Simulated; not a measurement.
# Co2La2Ge2, r2SCAN +U: a self-consistent calculation at fixed positions

Program: an electronic-structure code (development build), plane waves with its own PAW datasets. The cell matches entry 1528194 of the Crystallography Open Database, at 0.970 times its volume per atom.

## Input

Lengths are in Å, energies in eV and positions fractional. Keys for the starting density, mixing and convergence are left out.

```yaml
crystal:
  lattice:
    - [4.15219, 0.0, 0.0]
    - [0.0, 4.15219, 0.0]
    - [0.0, 0.0, 6.957938]
  atoms:
    - { symbol: Co, position: [0.0, 0.0, 0.0] }
    - { symbol: Co, position: [0.5, 0.5, 0.0] }
    - { symbol: La, position: [0.0, 0.5, 0.33] }
    - { symbol: La, position: [0.5, 0.0, 0.67] }
    - { symbol: Ge, position: [0.0, 0.5, 0.83] }
    - { symbol: Ge, position: [0.5, 0.0, 0.17] }
kpoints:
  mp_grid: { grid: [4, 4, 3], shift: [0.0, 0.0, 0.0] }
magnetization:
  spin_polarized: false
scf:
  occupations: { method: fermi_dirac }
  lower_state_search: "off"
hamiltonian:
  pseudopotentials: { kind: paw }
  xc: r2scan
  hubbard:
    projectors: all-electron-ortho-atomic
    sites: [{ species: La, l: d, u_eff: 4.32 }]
basis:
  ecutwfc: 500
```

## Result

- Free energy: -31393.8512 eV per cell, -5232.3085 eV per atom (its zero depends on the PAW datasets)
- Energy extrapolated to zero smearing: -31393.7621 eV per cell
- Valence electrons: 84
- k-points at the start of the run: 12
- Spin: not polarised

Electrons near each atom are the smooth valence density's integral over a sphere (radii in Å: Co 1.39, La 1.40, Ge 1.40). The spheres may overlap, only waves up to 11 Å⁻¹ are summed, and the values aren't ionic charges.

| Atom | Electrons |
|---|---|
| Co 1 | 16.93 |
| Co 2 | 16.93 |
| La 3 | 8.32 |
| La 4 | 8.32 |
| Ge 5 | 13.39 |
| Ge 6 | 13.39 |

Eigenvalues of the Hubbard occupation matrices (for one spin):

- La 3 5d: 0.17 0.18 0.19 0.19 0.30
- La 4 5d: 0.17 0.18 0.19 0.19 0.30

Long-wave Fourier components of the smooth valence density, as its integral over the cell times exp(-iG·r), in electrons:

| h k l | d, Å | Re | Im |
|---|---|---|---|
| 0 0 1 | 6.958 | 36.1 | 0.00 |
| 0 1 1 | 3.566 | 0.00 | -9.72 |
| 0 1 -1 | 3.566 | 0.00 | 9.72 |
| 1 0 1 | 3.566 | 0.00 | 9.72 |
| 1 0 -1 | 3.566 | 0.00 | -9.72 |
| 0 0 2 | 3.479 | 10.0 | 0.00 |
| 1 1 0 | 2.936 | -1.75 | 0.00 |
| 1 -1 0 | 2.936 | -1.75 | 0.00 |
| 1 1 1 | 2.705 | 18.4 | 0.00 |
| 1 1 -1 | 2.705 | 18.4 | 0.00 |
| 1 -1 1 | 2.705 | 18.4 | 0.00 |
| 1 -1 -1 | 2.705 | 18.4 | 0.00 |
| 0 1 2 | 2.667 | 0.00 | -20.5 |
| 0 1 -2 | 2.667 | 0.00 | 20.5 |

This state isn't known to be the ground state.
